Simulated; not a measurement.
# Cl6Cs2Ag2, HSE06: a self-consistent calculation at fixed positions

Program: an electronic-structure code (development build), plane waves with its own PAW datasets. The cell is strained, with displaced atoms. It was generated, and needn't be a real material.

## Input

Lengths are in Å, energies in eV and positions fractional. Keys for the starting density, mixing and convergence are left out.

```yaml
crystal:
  lattice:
    - [-0.009305, 7.321397, -0.003363]
    - [7.355852, -0.009305, 0.001088]
    - [3.672458, 3.658566, -5.522567]
  atoms:
    - { symbol: Cl, position: [0.216123, 0.211262, 0.002815] }
    - { symbol: Cl, position: [0.207555, 0.782687, 0.009714] }
    - { symbol: Cl, position: [0.783576, 0.786058, 0.003534] }
    - { symbol: Cl, position: [0.777367, 0.22529, 0.99576] }
    - { symbol: Cs, position: [0.754256, 0.243539, 0.504813] }
    - { symbol: Cs, position: [0.243037, 0.748099, 0.501145] }
    - { symbol: Ag, position: [0.496251, 0.502587, 0.998308] }
    - { symbol: Ag, position: [0.003762, 0.00055, 0.988261] }
    - { symbol: Cl, position: [0.288734, 0.294131, 0.416747] }
    - { symbol: Cl, position: [0.706511, 0.709931, 0.584297] }
kpoints:
  mp_grid: { grid: [2, 2, 2], shift: [0, 0, 0] }
magnetization:
  spin_polarized: false
scf:
  occupations: { method: fermi_dirac }
hamiltonian:
  pseudopotentials: { kind: paw }
  xc: hse06
basis:
  ecutwfc: 420
```

## Result

The hybrid ran on the mesh above. Its free energy and density were then corrected to a 3×3×3 mesh, by adding the change that a PBE run showed between the two meshes.

- Free energy: -33030.4995 eV per cell, -3303.0500 eV per atom (its zero depends on the PAW datasets)
- Valence electrons: 98
- k-points at the start of the run: 8
- Spin: not polarised

Electrons near each atom are the smooth valence density's integral over a sphere (radii in Å: Cl 1.28, Cs 1.40, Ag 1.40). The spheres may overlap, only waves up to 11 Å⁻¹ are summed, and the values aren't ionic charges.

| Atom | Electrons |
|---|---|
| Cl 1 | 6.26 |
| Cl 2 | 6.29 |
| Cl 3 | 6.31 |
| Cl 4 | 6.22 |
| Cs 5 | 6.68 |
| Cs 6 | 6.68 |
| Ag 7 | 18.12 |
| Ag 8 | 18.47 |
| Cl 9 | 6.28 |
| Cl 10 | 6.29 |

Long-wave Fourier components of the smooth valence density, as its integral over the cell times exp(-iG·r), in electrons:

| h k l | d, Å | Re | Im |
|---|---|---|---|
| 0 1 0 | 6.123 | 1.86 | 0.21 |
| 0 1 1 | 6.121 | 2.16 | 1.14 |
| 1 0 1 | 6.105 | 0.70 | 0.25 |
| 1 0 0 | 6.099 | 2.39 | -0.69 |
| 0 0 1 | 5.521 | 33.5 | 1.23 |
| 1 -1 0 | 5.196 | 32.8 | 0.02 |
| 1 1 1 | 5.183 | 33.0 | 1.00 |
| 1 -1 1 | 3.785 | 30.0 | 0.26 |
| 1 -1 -1 | 3.782 | 30.2 | -1.79 |
| 1 1 2 | 3.780 | 30.2 | 2.29 |
| 1 1 0 | 3.778 | 30.3 | 0.13 |
| 0 2 1 | 3.678 | 29.6 | 1.22 |
| 2 0 1 | 3.661 | 29.3 | 0.93 |
| 0 1 -1 | 3.292 | 8.30 | -0.67 |

This state isn't known to be the ground state.
